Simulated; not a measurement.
# Cl4Ir2, PBE with spin-orbit coupling: a self-consistent calculation at fixed positions

Program: an electronic-structure code (development build), plane waves with its own PAW datasets. The cell is a known structure type with other elements put in, at an estimated volume. It was generated, and needn't be a real material.

## Input

Lengths are in Å, energies in eV and positions fractional. Keys for the starting density, mixing and convergence are left out.

```yaml
crystal:
  lattice:
    - [-3.349218, 3.349218, 2.787893]
    - [3.349218, -3.349218, 2.787893]
    - [3.349218, 3.349218, -2.787893]
  atoms:
    - { symbol: Cl, position: [0.667, 0.167, 0.834] }
    - { symbol: Cl, position: [0.167, 0.333, 0.5] }
    - { symbol: Cl, position: [0.333, 0.833, 0.166] }
    - { symbol: Cl, position: [0.833, 0.667, 0.5] }
    - { symbol: Ir, position: [0.25, 0.25, 0.0] }
    - { symbol: Ir, position: [0.75, 0.75, 0.0] }
kpoints:
  mp_grid: { grid: [4, 4, 4], shift: [0.0, 0.0, 0.0] }
magnetization:
  noncollinear: true
  spin_orbit: true
scf:
  occupations: { method: fermi_dirac }
hamiltonian:
  pseudopotentials: { kind: paw_fr }
  xc: pbe
basis:
  ecutwfc: 420
```

## Result

- Free energy: -28248.1646 eV per cell, -4708.0274 eV per atom (its zero depends on the PAW datasets)
- Energy extrapolated to zero smearing: -28248.0483 eV per cell
- Valence electrons: 62
- k-points at the start of the run: 64 (the crystal's symmetry wasn't imposed)
- Spin: spinor wavefunctions, with every site's spin moment under 0.01 μB

Electrons near each atom are the smooth valence density's integral over a sphere (radii in Å: Cl 1.28, Ir 1.40). The spheres may overlap, only waves up to 11 Å⁻¹ are summed, and the values aren't ionic charges.

| Atom | Electrons |
|---|---|
| Cl 1 | 6.07 |
| Cl 2 | 6.07 |
| Cl 3 | 6.07 |
| Cl 4 | 6.07 |
| Ir 5 | 15.36 |
| Ir 6 | 15.36 |

Long-wave Fourier components of the smooth valence density, as its integral over the cell times exp(-iG·r), in electrons:

| h k l | d, Å | Re | Im |
|---|---|---|---|
| 0 0 1 | 4.737 | 21.4 | 0.00 |
| 1 -1 0 | 4.737 | 21.4 | 0.00 |
| 1 -1 1 | 3.349 | 13.7 | 0.00 |
| 1 -1 -1 | 3.349 | 13.7 | 0.00 |
| 1 1 -1 | 2.788 | -5.85 | 0.00 |
| 1 0 -2 | 2.639 | 8.32 | 0.00 |
| 2 -1 0 | 2.639 | 8.32 | 0.00 |
| 0 1 1 | 2.639 | 8.32 | 0.00 |
| 0 1 -2 | 2.639 | -8.32 | 0.00 |
| 1 0 1 | 2.639 | -8.32 | 0.00 |
| 1 -2 0 | 2.639 | -8.32 | 0.00 |
| 1 -2 1 | 2.639 | 8.32 | 0.00 |
| 2 -1 -1 | 2.639 | -8.32 | 0.00 |
| 1 1 0 | 2.403 | -17.5 | 0.00 |

This state isn't known to be the ground state.
